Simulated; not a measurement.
# AlAsO10Ti2Hg2, r2SCAN: a self-consistent calculation at fixed positions

Program: an electronic-structure code (development build), plane waves with its own PAW datasets. The cell is a stack of two films. It was generated, and needn't be a real material.

## Input

Lengths are in Å, energies in eV and positions fractional. Keys for the starting density, mixing and convergence are left out.

```yaml
crystal:
  lattice:
    - [5.229992, -0.004737, 0.004132]
    - [-2.566509, 4.555231, -0.005991]
    - [0.006994, -0.007702, 8.762094]
  atoms:
    - { symbol: Al, position: [0.77925, 0.860151, 0.305002] }
    - { symbol: As, position: [0.456611, 0.196003, 0.202976] }
    - { symbol: O, position: [0.719727, 0.473752, 0.038636] }
    - { symbol: O, position: [0.737194, 0.458022, 0.371861] }
    - { symbol: O, position: [0.377427, 0.751388, 0.264946] }
    - { symbol: O, position: [0.007579, 0.111003, 0.143589] }
    - { symbol: O, position: [0.885979, 0.523572, 0.486732] }
    - { symbol: O, position: [0.053066, 0.115814, 0.48636] }
    - { symbol: O, position: [0.47826, 0.69546, 0.484059] }
    - { symbol: O, position: [0.56096, 0.451101, 0.774756] }
    - { symbol: O, position: [0.722616, 0.029797, 0.780541] }
    - { symbol: O, position: [0.135632, 0.862035, 0.778869] }
    - { symbol: Ti, position: [0.802678, 0.782878, 0.632441] }
    - { symbol: Ti, position: [0.46492, 0.110034, 0.92385] }
    - { symbol: Hg, position: [0.468361, 0.117358, 0.483385] }
    - { symbol: Hg, position: [0.143658, 0.45291, 0.773918] }
kpoints:
  mp_grid: { grid: [4, 4, 2], shift: [0.5, 0.5, 0.5] }
magnetization:
  spin_polarized: false
scf:
  occupations: { method: fermi_dirac }
  lower_state_search: "off"
hamiltonian:
  pseudopotentials: { kind: paw }
  xc: r2scan
basis:
  ecutwfc: 500
```

## Result

- Free energy: -43743.5059 eV per cell, -2733.9691 eV per atom (its zero depends on the PAW datasets)
- Energy extrapolated to zero smearing: -43743.4432 eV per cell
- Valence electrons: 142
- k-points at the start of the run: 16
- Spin: not polarised

Electrons near each atom are the smooth valence density's integral over a sphere (radii in Å: Al 1.40, As 1.40, O 0.95, Ti 1.40, Hg 1.40). The spheres may overlap, only waves up to 11 Å⁻¹ are summed, and the values aren't ionic charges.

| Atom | Electrons |
|---|---|
| Al 1 | 2.67 |
| As 2 | 14.13 |
| O 3 | 5.55 |
| O 4 | 6.37 |
| O 5 | 5.51 |
| O 6 | 5.54 |
| O 7 | 6.24 |
| O 8 | 5.64 |
| O 9 | 5.63 |
| O 10 | 5.66 |
| O 11 | 5.66 |
| O 12 | 5.67 |
| Ti 13 | 11.49 |
| Ti 14 | 11.11 |
| Hg 15 | 18.96 |
| Hg 16 | 18.53 |

Long-wave Fourier components of the smooth valence density, as its integral over the cell times exp(-iG·r), in electrons:

| h k l | d, Å | Re | Im |
|---|---|---|---|
| 0 0 1 | 8.762 | -19.7 | 13.8 |
| 1 0 0 | 4.554 | -21.5 | -0.40 |
| 0 1 0 | 4.553 | 4.76 | -19.3 |
| 1 -1 0 | 4.516 | -7.51 | -21.4 |
| 0 0 2 | 4.381 | -7.53 | 7.01 |
| 0 1 -1 | 4.043 | 6.75 | 1.23 |
| 1 0 1 | 4.042 | 4.63 | 11.4 |
| 1 0 -1 | 4.040 | 0.53 | -22.7 |
| 0 1 1 | 4.037 | -13.2 | -19.0 |
| 1 -1 1 | 4.018 | -18.0 | 3.07 |
| 1 -1 -1 | 4.011 | 14.8 | 0.05 |
| 0 1 -2 | 3.160 | 6.71 | 0.64 |
| 1 0 2 | 3.158 | -2.70 | 4.59 |
| 1 0 -2 | 3.156 | -16.5 | 21.2 |

This state isn't known to be the ground state.
